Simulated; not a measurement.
# In4Na4, r2SCAN: a self-consistent calculation at fixed positions

Program: an electronic-structure code (development build), plane waves with its own PAW datasets. The cell is disordered. It was generated, and needn't be a real material.

## Input

Lengths are in Å, energies in eV and positions fractional. Keys for the starting density, mixing and convergence are left out.

```yaml
crystal:
  lattice:
    - [5.614983, 0.346218, 1.356383]
    - [0.799537, 5.623126, 0.666583]
    - [-0.078168, 0.334386, 7.198149]
  atoms:
    - { symbol: In, position: [0.185147, 0.556056, 0.397086] }
    - { symbol: In, position: [0.678341, 0.915336, 0.894806] }
    - { symbol: In, position: [0.328185, 0.595631, 0.978382] }
    - { symbol: In, position: [0.979669, 0.448533, 0.804384] }
    - { symbol: Na, position: [0.174955, 0.959323, 0.643794] }
    - { symbol: Na, position: [0.226406, 0.105083, 0.186711] }
    - { symbol: Na, position: [0.731359, 0.959727, 0.438656] }
    - { symbol: Na, position: [0.729774, 0.50336, 0.225014] }
kpoints:
  mp_grid: { grid: [3, 3, 3], shift: [0.0, 0.5, 0.5] }
magnetization:
  spin_polarized: false
scf:
  occupations: { method: fermi_dirac }
  lower_state_search: "off"
hamiltonian:
  pseudopotentials: { kind: paw }
  xc: r2scan
basis:
  ecutwfc: 500
```

## Result

- Free energy: -28401.5027 eV per cell, -3550.1878 eV per atom (its zero depends on the PAW datasets)
- Energy extrapolated to zero smearing: -28401.4315 eV per cell
- Valence electrons: 88
- k-points at the start of the run: 14
- Spin: not polarised

Electrons near each atom are the smooth valence density's integral over a sphere (radii in Å: In 1.40, Na 1.40). The spheres may overlap, only waves up to 11 Å⁻¹ are summed, and the values aren't ionic charges.

| Atom | Electrons |
|---|---|
| In 1 | 11.48 |
| In 2 | 11.43 |
| In 3 | 11.45 |
| In 4 | 11.44 |
| Na 5 | 8.32 |
| Na 6 | 8.32 |
| Na 7 | 8.26 |
| Na 8 | 8.32 |

Long-wave Fourier components of the smooth valence density, as the integral over the cell of the density times exp(-iG·r), in electrons:

| h k l | d, Å | Re | Im |
|---|---|---|---|
| 0 0 1 | 6.972 | 6.92 | 0.18 |
| 0 1 0 | 5.538 | -6.36 | 11.2 |
| 1 0 0 | 5.531 | 8.07 | -7.61 |
| 1 0 1 | 4.823 | -11.9 | 8.53 |
| 0 1 1 | 4.605 | -10.9 | 6.98 |
| 1 1 0 | 4.356 | -9.40 | 2.87 |
| 1 1 1 | 4.190 | -2.68 | -11.1 |
| 0 1 -1 | 4.110 | -3.48 | -4.89 |
| 1 0 -1 | 3.967 | -6.40 | -4.86 |
| 1 -1 0 | 3.583 | -6.05 | 13.4 |
| 0 0 2 | 3.486 | -2.19 | 14.9 |
| 1 1 -1 | 3.341 | -1.25 | -3.71 |
| 1 -1 1 | 3.258 | -5.59 | -3.40 |
| 1 0 2 | 3.254 | -22.9 | -3.52 |

This state isn't known to be the ground state.
